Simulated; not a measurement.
# Cu6Sn2, PBE with spin-orbit coupling: a self-consistent calculation at fixed positions

Program: an electronic-structure code (development build), plane waves with its own PAW datasets. The cell is strained, with displaced atoms. It was generated, and needn't be a real material.

## Input

Lengths are in Å, energies in eV and positions fractional. Keys for the starting density, mixing and convergence are left out.

```yaml
crystal:
  lattice:
    - [5.536113, 0.05059, -0.018618]
    - [0.039809, 4.402073, 0.032994]
    - [-0.016075, 0.036202, 4.806848]
  atoms:
    - { symbol: Cu, position: [0.032045, 0.531904, 0.661445] }
    - { symbol: Cu, position: [0.544905, 0.948216, 0.332753] }
    - { symbol: Sn, position: [0.98976, 0.997241, 0.318421] }
    - { symbol: Sn, position: [0.486229, 0.505915, 0.655398] }
    - { symbol: Cu, position: [0.26509, 0.022317, 0.843523] }
    - { symbol: Cu, position: [0.751448, 0.018935, 0.814522] }
    - { symbol: Cu, position: [0.780983, 0.481396, 0.172342] }
    - { symbol: Cu, position: [0.253024, 0.49283, 0.182411] }
kpoints:
  mp_grid: { grid: [3, 4, 4], shift: [0.5, 0.5, 0.0] }
magnetization:
  noncollinear: true
  spin_orbit: true
scf:
  occupations: { method: fermi_dirac }
hamiltonian:
  pseudopotentials: { kind: paw_fr }
  xc: pbe
basis:
  ecutwfc: 420
```

## Result

- Free energy: -51805.2546 eV per cell, -6475.6568 eV per atom (its zero depends on the PAW datasets)
- Energy extrapolated to zero smearing: -51805.2296 eV per cell
- Valence electrons: 142
- k-points at the start of the run: 24
- Spin: spinor wavefunctions, with every site's spin moment under 0.01 μB

Electrons near each atom are the smooth valence density's integral over a sphere (radii in Å: Cu 1.40, Sn 1.40). The spheres may overlap, only waves up to 11 Å⁻¹ are summed, and the values aren't ionic charges.

| Atom | Electrons |
|---|---|
| Cu 1 | 18.64 |
| Cu 2 | 18.71 |
| Sn 3 | 12.51 |
| Sn 4 | 12.47 |
| Cu 5 | 18.55 |
| Cu 6 | 18.56 |
| Cu 7 | 18.65 |
| Cu 8 | 18.59 |

Long-wave Fourier components of the smooth valence density, as its integral over the cell times exp(-iG·r), in electrons:

| h k l | d, Å | Re | Im |
|---|---|---|---|
| 1 0 0 | 5.535 | 1.90 | 0.86 |
| 0 0 1 | 4.806 | 2.91 | -1.94 |
| 0 1 0 | 4.401 | -0.69 | 2.22 |
| 1 0 -1 | 3.642 | -4.36 | -8.33 |
| 1 0 1 | 3.617 | 6.82 | 4.29 |
| 1 1 0 | 3.476 | -14.7 | 6.94 |
| 1 -1 0 | 3.415 | -14.7 | 11.0 |
| 0 1 1 | 3.271 | 5.67 | 5.86 |
| 0 1 -1 | 3.222 | 0.17 | -20.3 |
| 1 1 1 | 2.827 | -1.43 | -5.17 |
| 1 1 -1 | 2.807 | 10.6 | -6.81 |
| 1 -1 -1 | 2.805 | -2.53 | -7.02 |
| 2 0 0 | 2.768 | -15.0 | -2.00 |
| 1 -1 1 | 2.763 | 10.2 | -7.92 |

This state isn't known to be the ground state.
